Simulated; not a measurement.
# AgY, a composed functional with spin-orbit coupling: a self-consistent calculation at fixed positions

Program: an electronic-structure code (development build), plane waves with its own PAW datasets. The cell matches entry 1509564 of the Crystallography Open Database, at 1.051 times its volume per atom.

## Input

Lengths are in Å, energies in eV and positions fractional. Keys for the starting density, mixing and convergence are left out.

```yaml
crystal:
  lattice:
    - [3.670478, 0.0, 0.0]
    - [0.0, 3.670478, 0.0]
    - [0.0, 0.0, 3.670478]
  atoms:
    - { symbol: Ag, position: [0.0, 0.0, 0.0] }
    - { symbol: "Y", position: [0.5, 0.5, 0.5] }
kpoints:
  mp_grid: { grid: [3, 3, 3], shift: [0, 0, 0] }
magnetization:
  noncollinear: true
  spin_orbit: true
scf:
  occupations: { method: methfessel_paxton, width: 0.0127 }
hamiltonian:
  pseudopotentials: { kind: paw_fr }
  xc:
    exchange: pbe
    correlation: pbe
    exx: { coeff: 0.242, omega: 0.107 }
basis:
  ecutwfc: 420
```

## Result

The hybrid ran on the mesh above. Its free energy and density were then corrected to a 5×5×5 mesh, by adding the change that a PBE run showed between the two meshes.

- Free energy: -11443.6258 eV per cell, -5721.8129 eV per atom (its zero depends on the PAW datasets)
- Valence electrons: 30
- k-points at the start of the run: 4
- Spin: spinor wavefunctions, with every site's spin moment under 0.01 μB

Electrons near each atom are the smooth valence density's integral over a sphere (radii in Å: Ag 1.40, Y 1.40). The spheres may overlap, only waves up to 11 Å⁻¹ are summed, and the values aren't ionic charges.

| Atom | Electrons |
|---|---|
| Ag 1 | 18.14 |
| Y 2 | 8.72 |

Long-wave Fourier components of the smooth valence density, as its integral over the cell times exp(-iG·r), in electrons:

| h k l | d, Å | Re | Im |
|---|---|---|---|
| 0 0 1 | 3.671 | 8.06 | 0.00 |
| 0 1 0 | 3.671 | 8.06 | 0.00 |
| 1 0 0 | 3.671 | 8.06 | 0.00 |
| 0 1 1 | 2.595 | 15.5 | 0.00 |
| 0 1 -1 | 2.595 | 15.5 | 0.00 |
| 1 0 1 | 2.595 | 15.5 | 0.00 |
| 1 0 -1 | 2.595 | 15.5 | 0.00 |
| 1 1 0 | 2.595 | 15.5 | 0.00 |
| 1 -1 0 | 2.595 | 15.5 | 0.00 |
| 1 1 1 | 2.119 | 5.66 | 0.00 |
| 1 1 -1 | 2.119 | 5.66 | 0.00 |
| 1 -1 1 | 2.119 | 5.66 | 0.00 |
| 1 -1 -1 | 2.119 | 5.66 | 0.00 |
| 0 0 2 | 1.835 | 9.67 | 0.00 |

A later search on this cell and these settings reached a state 15 meV per atom lower, so the state above isn't the ground state.
